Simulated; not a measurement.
# Ni4B4, LDA: a self-consistent calculation at fixed positions

Program: an electronic-structure code (development build), plane waves with its own PAW datasets. The cell is a known structure type with other elements put in, at an estimated volume. It was generated, and needn't be a real material.

## Input

Lengths are in Å, energies in eV and positions fractional. Keys for the starting density, mixing and convergence are left out.

```yaml
crystal:
  lattice:
    - [5.174486, 0.0, 0.0]
    - [0.0, 4.723944, 0.0]
    - [0.0, 0.0, 2.85259]
  atoms:
    - { symbol: Ni, position: [0.19, 0.007, 0.25] }
    - { symbol: Ni, position: [0.81, 0.993, 0.75] }
    - { symbol: Ni, position: [0.69, 0.493, 0.75] }
    - { symbol: Ni, position: [0.31, 0.507, 0.25] }
    - { symbol: B, position: [0.57, 0.19, 0.25] }
    - { symbol: B, position: [0.43, 0.81, 0.75] }
    - { symbol: B, position: [0.07, 0.31, 0.75] }
    - { symbol: B, position: [0.93, 0.69, 0.25] }
kpoints:
  mp_grid: { grid: [4, 4, 6], shift: [0.0, 0.0, 0.0] }
magnetization:
  spin_polarized: false
scf:
  occupations: { method: cold, width: 0.2436 }
  lower_state_search: "off"
hamiltonian:
  pseudopotentials: { kind: paw }
  xc: lda
basis:
  ecutwfc: 420
```

## Result

- Free energy: -23692.4657 eV per cell, -2961.5582 eV per atom (its zero depends on the PAW datasets)
- Energy extrapolated to zero smearing: -23692.4709 eV per cell
- Valence electrons: 84
- k-points at the start of the run: 36
- Spin: not polarised

Electrons near each atom are the smooth valence density's integral over a sphere (radii in Å: Ni 1.38, B 1.15). The spheres may overlap, only waves up to 11 Å⁻¹ are summed, and the values aren't ionic charges.

| Atom | Electrons |
|---|---|
| Ni 1 | 18.57 |
| Ni 2 | 18.57 |
| Ni 3 | 18.57 |
| Ni 4 | 18.57 |
| B 5 | 2.86 |
| B 6 | 2.86 |
| B 7 | 2.86 |
| B 8 | 2.86 |

Long-wave Fourier components of the smooth valence density, as the integral over the cell of the density times exp(-iG·r), in electrons:

| h k l | d, Å | Re | Im |
|---|---|---|---|
| 1 1 0 | 3.489 | 19.2 | 0.00 |
| 1 -1 0 | 3.489 | 19.2 | 0.00 |
| 2 0 0 | 2.587 | -34.1 | 0.00 |
| 1 0 1 | 2.498 | -44.1 | 0.00 |
| 1 0 -1 | 2.498 | 44.1 | 0.00 |
| 0 2 0 | 2.362 | 44.7 | 0.00 |
| 2 1 0 | 2.269 | -3.33 | 0.00 |
| 2 -1 0 | 2.269 | 3.33 | 0.00 |
| 1 1 1 | 2.208 | 1.48 | 0.00 |
| 1 1 -1 | 2.208 | -1.48 | 0.00 |
| 1 -1 1 | 2.208 | -1.48 | 0.00 |
| 1 -1 -1 | 2.208 | 1.48 | 0.00 |
| 1 2 0 | 2.149 | -2.90 | 0.00 |
| 1 -2 0 | 2.149 | 2.90 | 0.00 |

This state isn't known to be the ground state. Spin polarisation was switched off, and a magnetic state may lie much lower.
